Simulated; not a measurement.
# LaPb3, a composed functional: a self-consistent calculation at fixed positions

Program: an electronic-structure code (development build), plane waves with its own PAW datasets. The cell is a known structure type with other elements put in, at an estimated volume. It was generated, and needn't be a real material.

## Input

Lengths are in Å, energies in eV and positions fractional. Keys for the starting density, mixing and convergence are left out.

```yaml
crystal:
  lattice:
    - [4.884108, 0.0, 0.0]
    - [0.0, 4.884108, 0.0]
    - [0.0, 0.0, 4.884108]
  atoms:
    - { symbol: La, position: [0.0, 0.0, 0.0] }
    - { symbol: Pb, position: [0.0, 0.5, 0.5] }
    - { symbol: Pb, position: [0.5, 0.0, 0.5] }
    - { symbol: Pb, position: [0.5, 0.5, 0.0] }
kpoints:
  mp_grid: { grid: [4, 4, 4], shift: [0.0, 0.0, 0.0] }
magnetization:
  spin_polarized: false
scf:
  occupations: { method: fermi_dirac, width: 0.1493 }
  lower_state_search: "off"
hamiltonian:
  pseudopotentials: { kind: paw }
  xc: { exchange: r2scan, correlation: pbe }
basis:
  ecutwfc: 500
```

## Result

- Free energy: -42023.2349 eV per cell, -10505.8087 eV per atom (its zero depends on the PAW datasets)
- Energy extrapolated to zero smearing: -42023.1299 eV per cell
- Valence electrons: 53
- k-points at the start of the run: 10
- Spin: not polarised

Electrons near each atom are the smooth valence density's integral over a sphere (radii in Å: La 1.40, Pb 1.40). The spheres may overlap, only waves up to 11 Å⁻¹ are summed, and the values aren't ionic charges.

| Atom | Electrons |
|---|---|
| La 1 | 8.21 |
| Pb 2 | 12.06 |
| Pb 3 | 12.06 |
| Pb 4 | 12.06 |

Long-wave Fourier components of the smooth valence density, as its integral over the cell times exp(-iG·r), in electrons:

| h k l | d, Å | Re | Im |
|---|---|---|---|
| 0 0 1 | 4.884 | -3.61 | 0.00 |
| 0 1 0 | 4.884 | -3.61 | 0.00 |
| 1 0 0 | 4.884 | -3.61 | 0.00 |
| 0 1 1 | 3.454 | -3.74 | 0.00 |
| 0 1 -1 | 3.454 | -3.74 | 0.00 |
| 1 0 1 | 3.454 | -3.74 | 0.00 |
| 1 0 -1 | 3.454 | -3.74 | 0.00 |
| 1 1 0 | 3.454 | -3.74 | 0.00 |
| 1 -1 0 | 3.454 | -3.74 | 0.00 |
| 1 1 1 | 2.820 | 24.5 | 0.00 |
| 1 1 -1 | 2.820 | 24.5 | 0.00 |
| 1 -1 1 | 2.820 | 24.5 | 0.00 |
| 1 -1 -1 | 2.820 | 24.5 | 0.00 |
| 0 0 2 | 2.442 | 20.0 | 0.00 |

This state isn't known to be the ground state.
